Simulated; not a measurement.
# Ga10Mn4, PBE: a self-consistent calculation at fixed positions

Program: an electronic-structure code (development build), plane waves with its own PAW datasets. The cell is disordered. It was generated, and needn't be a real material.

## Input

Lengths are in Å, energies in eV and positions fractional. Keys for the starting density, mixing and convergence are left out.

```yaml
crystal:
  lattice:
    - [4.921635, -0.325793, -0.352323]
    - [-0.627984, 5.830133, -0.01588]
    - [0.56129, 0.14647, 7.781617]
  atoms:
    - { symbol: Ga, position: [0.149055, 0.977042, 0.944031] }
    - { symbol: Ga, position: [0.134906, 0.572486, 0.021872] }
    - { symbol: Ga, position: [0.56823, 0.802818, 0.558705] }
    - { symbol: Ga, position: [0.369641, 0.119775, 0.676034] }
    - { symbol: Ga, position: [0.087351, 0.644364, 0.416813] }
    - { symbol: Ga, position: [0.24422, 0.505271, 0.717513] }
    - { symbol: Ga, position: [0.480931, 0.045798, 0.317548] }
    - { symbol: Ga, position: [0.832897, 0.671567, 0.791416] }
    - { symbol: Ga, position: [0.625858, 0.412456, 0.482908] }
    - { symbol: Ga, position: [0.962297, 0.153363, 0.510505] }
    - { symbol: Mn, position: [0.964766, 0.196622, 0.185747] }
    - { symbol: Mn, position: [0.816046, 0.237458, 0.843266] }
    - { symbol: Mn, position: [0.606377, 0.864095, 0.034437] }
    - { symbol: Mn, position: [0.548995, 0.433357, 0.157462] }
kpoints:
  mp_grid: { grid: [4, 3, 3], shift: [0.0, 0.5, 0.0] }
magnetization:
  spin_polarized: false
scf:
  occupations: { method: fermi_dirac }
  lower_state_search: "off"
hamiltonian:
  pseudopotentials: { kind: paw }
  xc: pbe
basis:
  ecutwfc: 420
```

## Result

- Free energy: -53417.4307 eV per cell, -3815.5308 eV per atom (its zero depends on the PAW datasets)
- Energy extrapolated to zero smearing: -53417.1432 eV per cell
- Valence electrons: 190
- k-points at the start of the run: 19
- Spin: not polarised

Electrons near each atom are the smooth valence density's integral over a sphere (radii in Å: Ga 1.40, Mn 1.40). The spheres may overlap, only waves up to 11 Å⁻¹ are summed, and the values aren't ionic charges.

| Atom | Electrons |
|---|---|
| Ga 1 | 12.35 |
| Ga 2 | 12.34 |
| Ga 3 | 12.50 |
| Ga 4 | 12.43 |
| Ga 5 | 11.96 |
| Ga 6 | 12.36 |
| Ga 7 | 12.21 |
| Ga 8 | 12.36 |
| Ga 9 | 12.41 |
| Ga 10 | 12.24 |
| Mn 11 | 14.45 |
| Mn 12 | 14.49 |
| Mn 13 | 14.42 |
| Mn 14 | 14.24 |

Long-wave Fourier components of the smooth valence density, as its integral over the cell times exp(-iG·r), in electrons:

| h k l | d, Å | Re | Im |
|---|---|---|---|
| 0 0 1 | 7.803 | 2.49 | 7.73 |
| 0 1 0 | 5.776 | -0.97 | -10.8 |
| 1 0 0 | 4.871 | -1.04 | 7.73 |
| 0 1 1 | 4.661 | -4.91 | 3.50 |
| 0 1 -1 | 4.624 | 10.8 | 7.66 |
| 1 0 1 | 4.134 | 14.8 | 8.29 |
| 1 0 -1 | 4.131 | 8.27 | -8.08 |
| 1 -1 0 | 4.086 | -12.9 | 9.97 |
| 0 0 2 | 3.901 | 12.6 | -6.39 |
| 1 -1 -1 | 3.628 | -1.50 | 2.34 |
| 1 -1 1 | 3.612 | 3.33 | 10.0 |
| 1 1 0 | 3.444 | 0.77 | -6.90 |
| 0 1 2 | 3.246 | 0.52 | 27.5 |
| 0 1 -2 | 3.221 | 11.2 | 15.5 |

This state isn't known to be the ground state.
